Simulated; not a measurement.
# O6CdV2, PBE: a self-consistent calculation at fixed positions

Program: an electronic-structure code (development build), plane waves with its own PAW datasets. The cell is a crystal's, with a point defect. It was generated, and needn't be a real material.

## Input

Lengths are in Å, energies in eV and positions fractional. Keys for the starting density, mixing and convergence are left out.

```yaml
crystal:
  lattice:
    - [-0.010735, 3.618231, 0.003916]
    - [4.733944, -1.823194, 0.003088]
    - [2.635195, -0.014969, -6.532427]
  atoms:
    - { symbol: O, position: [0.296907, 0.602674, 0.562371] }
    - { symbol: O, position: [0.694055, 0.378142, 0.44057] }
    - { symbol: Cd, position: [0.011165, 0.996594, 0.005917] }
    - { symbol: V, position: [0.179417, 0.367141, 0.3674] }
    - { symbol: V, position: [0.811208, 0.623071, 0.641023] }
    - { symbol: O, position: [0.332886, 0.663823, 0.119171] }
    - { symbol: O, position: [0.671848, 0.337697, 0.871961] }
    - { symbol: O, position: [0.021179, 0.056065, 0.300269] }
    - { symbol: O, position: [0.97125, 0.93736, 0.701496] }
kpoints:
  mp_grid: { grid: [5, 4, 3], shift: [0.0, 0.5, 0.0] }
magnetization:
  spin_polarized: false
scf:
  occupations: { method: fermi_dirac }
  lower_state_search: "off"
hamiltonian:
  pseudopotentials: { kind: paw }
  xc: pbe
basis:
  ecutwfc: 420
```

## Result

- Free energy: -17487.6252 eV per cell, -1943.0695 eV per atom (its zero depends on the PAW datasets)
- Energy extrapolated to zero smearing: -17487.6252 eV per cell
- Valence electrons: 82
- k-points at the start of the run: 30
- Spin: not polarised

Electrons near each atom are the smooth valence density's integral over a sphere (radii in Å: O 0.95, Cd 1.40, V 1.40). The spheres may overlap, only waves up to 11 Å⁻¹ are summed, and the values aren't ionic charges.

| Atom | Electrons |
|---|---|
| O 1 | 5.73 |
| O 2 | 5.73 |
| Cd 3 | 18.61 |
| V 4 | 13.79 |
| V 5 | 14.07 |
| O 6 | 5.61 |
| O 7 | 5.67 |
| O 8 | 5.67 |
| O 9 | 5.68 |

Long-wave Fourier components of the smooth valence density, as its integral over the cell times exp(-iG·r), in electrons:

| h k l | d, Å | Re | Im |
|---|---|---|---|
| 0 0 1 | 6.535 | -2.80 | 0.06 |
| 0 1 1 | 4.502 | 15.0 | -0.05 |
| 0 1 0 | 4.387 | -1.42 | -0.31 |
| 1 -1 0 | 3.350 | 21.9 | -1.12 |
| 1 0 0 | 3.339 | 23.0 | -0.59 |
| 0 1 2 | 3.269 | 30.0 | -0.72 |
| 0 0 2 | 3.268 | 10.8 | -0.97 |
| 1 -1 -1 | 3.174 | -9.23 | -1.01 |
| 1 0 1 | 3.158 | -9.30 | -1.61 |
| 0 1 -1 | 3.140 | 30.9 | 2.70 |
| 1 -1 1 | 2.821 | 21.3 | -1.80 |
| 1 0 -1 | 2.818 | 20.1 | -0.21 |
| 1 -1 -2 | 2.529 | 4.82 | 0.92 |
| 1 0 2 | 2.518 | 4.34 | -2.42 |

This state isn't known to be the ground state.
